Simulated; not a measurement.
# Mo, a composed functional: a self-consistent calculation at fixed positions

Program: an electronic-structure code (development build), plane waves with its own PAW datasets. The system is an isolated atom, molecule or cluster in a periodic box.

## Input

Lengths are in Å, energies in eV and positions fractional. Keys for the starting density, mixing and convergence are left out.

```yaml
crystal:
  lattice:
    - [10.697043, 0.0, 0.0]
    - [0.0, 10.697043, 0.0]
    - [0.0, 0.0, 10.697043]
  atoms:
    - { symbol: Mo, position: [0.5, 0.5, 0.5], spin: 6.0 }
kpoints:
  mp_grid: { grid: [1, 1, 1], shift: [0, 0, 0] }
magnetization:
  spin_polarized: true
scf:
  occupations: { method: fermi_dirac }
hamiltonian:
  pseudopotentials: { kind: paw }
  xc:
    exchange: pbe
    correlation: pbe
    exx: { coeff: 0.41, omega: 0.233 }
basis:
  ecutwfc: 420
```

## Result

- Free energy: -4954.5489 eV per cell, -4954.5489 eV per atom (its zero depends on the PAW datasets)
- Valence electrons: 14
- k-points at the start of the run: 1
- Spin: collinear
- Total spin moment of the cell: about 6.0 μB

Electrons near each atom are the smooth valence density's integral over a sphere (radii in Å: Mo 1.40). The spheres may overlap, only waves up to 11 Å⁻¹ are summed, and the values aren't ionic charges. The spin moments are the program's own, from other spheres that don't overlap.

| Atom | Electrons | Spin moment, μB |
|---|---|---|
| Mo 1 | 12.28 | 6.00 |

Long-wave Fourier components of the smooth valence density, as its integral over the cell times exp(-iG·r), in electrons:

| h k l | d, Å | Re | Im |
|---|---|---|---|
| 0 0 1 | 10.697 | -13.2 | 0.00 |
| 0 1 0 | 10.697 | -13.2 | 0.00 |
| 1 0 0 | 10.697 | -13.2 | 0.00 |
| 0 1 1 | 7.564 | 12.5 | 0.00 |
| 0 1 -1 | 7.564 | 12.5 | 0.00 |
| 1 0 1 | 7.564 | 12.5 | 0.00 |
| 1 0 -1 | 7.564 | 12.5 | 0.00 |
| 1 1 0 | 7.564 | 12.5 | 0.00 |
| 1 -1 0 | 7.564 | 12.5 | 0.00 |
| 1 1 1 | 6.176 | -11.9 | 0.00 |
| 1 1 -1 | 6.176 | -11.9 | 0.00 |
| 1 -1 1 | 6.176 | -11.9 | 0.00 |
| 1 -1 -1 | 6.176 | -11.9 | 0.00 |
| 0 0 2 | 5.348 | 11.3 | 0.00 |

This state isn't known to be the ground state.
